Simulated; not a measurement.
# Cs2PtBr6, a composed functional: a self-consistent calculation at fixed positions

Program: an electronic-structure code (development build), plane waves with its own PAW datasets. The cell is a known structure type with other elements put in, at an estimated volume. It was generated, and needn't be a real material.

## Input

Lengths are in Å, energies in eV and positions fractional. Keys for the starting density, mixing and convergence are left out.

```yaml
crystal:
  lattice:
    - [0.0, 5.222, 5.222]
    - [5.222, 0.0, 5.222]
    - [5.222, 5.222, 0.0]
  atoms:
    - { symbol: Cs, position: [0.25, 0.25, 0.25] }
    - { symbol: Cs, position: [0.75, 0.75, 0.75] }
    - { symbol: Pt, position: [0.0, 0.0, 0.0] }
    - { symbol: Br, position: [0.76257, 0.23743, 0.23743] }
    - { symbol: Br, position: [0.23743, 0.76257, 0.23743] }
    - { symbol: Br, position: [0.23743, 0.76257, 0.76257] }
    - { symbol: Br, position: [0.76257, 0.23743, 0.76257] }
    - { symbol: Br, position: [0.23743, 0.23743, 0.76257] }
    - { symbol: Br, position: [0.76257, 0.76257, 0.23743] }
kpoints:
  mp_grid: { grid: [3, 3, 3], shift: [0.0, 0.0, 0.0] }
magnetization:
  spin_polarized: false
scf:
  occupations: { method: fermi_dirac }
  lower_state_search: "off"
hamiltonian:
  pseudopotentials: { kind: paw }
  xc: { exchange: r2scan, correlation: pbesol }
basis:
  ecutwfc: 500
```

## Result

- Free energy: -40748.2864 eV per cell, -4527.5874 eV per atom (its zero depends on the PAW datasets)
- Energy extrapolated to zero smearing: -40748.2864 eV per cell
- Valence electrons: 78
- k-points at the start of the run: 4
- Spin: not polarised

Electrons near each atom are the smooth valence density's integral over a sphere (radii in Å: Cs 1.40, Pt 1.40, Br 1.40). The spheres may overlap, only waves up to 11 Å⁻¹ are summed, and the values aren't ionic charges.

| Atom | Electrons |
|---|---|
| Cs 1 | 6.70 |
| Cs 2 | 6.70 |
| Pt 3 | 16.99 |
| Br 4 | 6.14 |
| Br 5 | 6.14 |
| Br 6 | 6.14 |
| Br 7 | 6.14 |
| Br 8 | 6.14 |
| Br 9 | 6.14 |

Long-wave Fourier components of the smooth valence density, as its integral over the cell times exp(-iG·r), in electrons:

| h k l | d, Å | Re | Im |
|---|---|---|---|
| 0 1 0 | 6.030 | 18.3 | 0.00 |
| 1 0 0 | 6.030 | 18.3 | 0.00 |
| 1 1 1 | 6.030 | 18.3 | 0.00 |
| 0 0 1 | 6.030 | 18.3 | 0.00 |
| 0 1 1 | 5.222 | 13.4 | 0.00 |
| 1 0 1 | 5.222 | 13.4 | 0.00 |
| 1 1 0 | 5.222 | 13.4 | 0.00 |
| 1 -1 0 | 3.692 | 13.1 | 0.00 |
| 1 2 1 | 3.692 | 13.1 | 0.00 |
| 2 1 1 | 3.692 | 13.1 | 0.00 |
| 0 1 -1 | 3.692 | 13.1 | 0.00 |
| 1 0 -1 | 3.692 | 13.1 | 0.00 |
| 1 1 2 | 3.692 | 13.1 | 0.00 |
| 0 2 1 | 3.149 | 10.7 | 0.00 |

This state isn't known to be the ground state.
